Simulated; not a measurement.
# Si2Er, r2SCANh: a self-consistent calculation at fixed positions

Program: an electronic-structure code (development build), plane waves with its own PAW datasets. The cell is a known structure type with other elements put in, at an estimated volume. It was generated, and needn't be a real material.

## Input

Lengths are in Å, energies in eV and positions fractional. Keys for the starting density, mixing and convergence are left out.

```yaml
crystal:
  lattice:
    - [3.676034, 0.0, 0.0]
    - [-1.838017, 3.18354, 0.0]
    - [0.0, 0.0, 4.272087]
  atoms:
    - { symbol: Si, position: [0.3333, 0.6667, 0.5] }
    - { symbol: Si, position: [0.6666, 0.3333, 0.5] }
    - { symbol: Er, position: [0.0, 0.0, 0.0] }
kpoints:
  mp_grid: { grid: [3, 3, 3], shift: [0, 0, 0] }
magnetization:
  spin_polarized: false
scf:
  occupations: { method: fermi_dirac }
hamiltonian:
  pseudopotentials: { kind: paw }
  xc: r2scanh
basis:
  ecutwfc: 500
```

## Result

The hybrid ran on the mesh above. Its free energy and density were then corrected to a 6×6×4 mesh, by adding the change that an r2SCAN run showed between the two meshes.

- Free energy: -13372.9034 eV per cell, -4457.6345 eV per atom (its zero depends on the PAW datasets)
- Valence electrons: 30
- Spin: not polarised

Electrons near each atom are the smooth valence density's integral over a sphere (radii in Å: Si 1.40, Er 1.40). The spheres may overlap, only waves up to 11 Å⁻¹ are summed, and the values aren't ionic charges.

| Atom | Electrons |
|---|---|
| Si 1 | 4.21 |
| Si 2 | 4.21 |
| Er 3 | 20.16 |

Long-wave Fourier components of the smooth valence density, as its integral over the cell times exp(-iG·r), in electrons:

| h k l | d, Å | Re | Im |
|---|---|---|---|
| 0 0 1 | 4.272 | 13.2 | 0.00 |
| 0 1 0 | 3.183 | 13.8 | 0.00 |
| 1 0 0 | 3.183 | 13.8 | 0.00 |
| 1 -1 0 | 3.183 | 13.8 | 0.00 |
| 0 1 1 | 2.553 | 13.6 | 0.00 |
| 0 1 -1 | 2.553 | 13.6 | 0.00 |
| 1 0 1 | 2.553 | 13.6 | 0.00 |
| 1 0 -1 | 2.553 | 13.6 | 0.00 |
| 1 -1 1 | 2.553 | 13.6 | 0.00 |
| 1 -1 -1 | 2.553 | 13.6 | 0.00 |
| 0 0 2 | 2.136 | 11.3 | 0.00 |
| 1 1 0 | 1.838 | 8.99 | 0.00 |
| 1 -2 0 | 1.838 | 8.99 | 0.00 |
| 2 -1 0 | 1.838 | 8.99 | 0.00 |

This state isn't known to be the ground state.
